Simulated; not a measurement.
# CuAgTe, r2SCAN: a self-consistent calculation at fixed positions

Program: an electronic-structure code (development build), plane waves with its own PAW datasets. The cell is a crystal's, with a point defect. It was generated, and needn't be a real material.

## Input

Lengths are in Å, energies in eV and positions fractional. Keys for the starting density, mixing and convergence are left out.

```yaml
crystal:
  lattice:
    - [3.133174, 0.027551, 0.039776]
    - [0.035764, 3.871839, 0.080977]
    - [0.087647, 0.137461, 6.861791]
  atoms:
    - { symbol: Cu, position: [0.386662, 0.0086, 0.515594] }
    - { symbol: Ag, position: [0.960671, 0.518817, 0.485751] }
    - { symbol: Te, position: [0.011317, 0.018147, 0.229528] }
kpoints:
  mp_grid: { grid: [6, 5, 3], shift: [0.0, 0.0, 0.0] }
magnetization:
  spin_polarized: false
scf:
  occupations: { method: fermi_dirac }
  lower_state_search: "off"
hamiltonian:
  pseudopotentials: { kind: paw }
  xc: r2scan
basis:
  ecutwfc: 500
```

## Result

- Free energy: -21227.5012 eV per cell, -7075.8337 eV per atom (its zero depends on the PAW datasets)
- Energy extrapolated to zero smearing: -21227.4625 eV per cell
- Valence electrons: 54
- k-points at the start of the run: 46
- Spin: not polarised

Electrons near each atom are the smooth valence density's integral over a sphere (radii in Å: Cu 1.40, Ag 1.40, Te 1.40). The spheres may overlap, only waves up to 11 Å⁻¹ are summed, and the values aren't ionic charges.

| Atom | Electrons |
|---|---|
| Cu 1 | 18.93 |
| Ag 2 | 18.41 |
| Te 3 | 14.26 |

Long-wave Fourier components of the smooth valence density, as the integral over the cell of the density times exp(-iG·r), in electrons:

| h k l | d, Å | Re | Im |
|---|---|---|---|
| 0 0 1 | 6.856 | -33.3 | -13.8 |
| 0 1 0 | 3.869 | 12.6 | -0.41 |
| 0 1 1 | 3.430 | -1.31 | -8.49 |
| 0 0 2 | 3.428 | 18.6 | -3.09 |
| 0 1 -1 | 3.312 | 0.43 | 6.42 |
| 1 0 0 | 3.132 | 11.1 | -7.23 |
| 1 0 1 | 2.876 | 0.59 | -4.77 |
| 1 0 -1 | 2.822 | -0.36 | 17.1 |
| 0 1 2 | 2.619 | -6.16 | -5.16 |
| 0 1 -2 | 2.516 | -4.50 | 7.88 |
| 1 1 0 | 2.455 | -13.3 | -10.8 |
| 1 -1 0 | 2.414 | -11.5 | -12.4 |
| 1 1 1 | 2.345 | 20.2 | 1.77 |
| 1 0 2 | 2.341 | -9.01 | -3.54 |

This state isn't known to be the ground state.
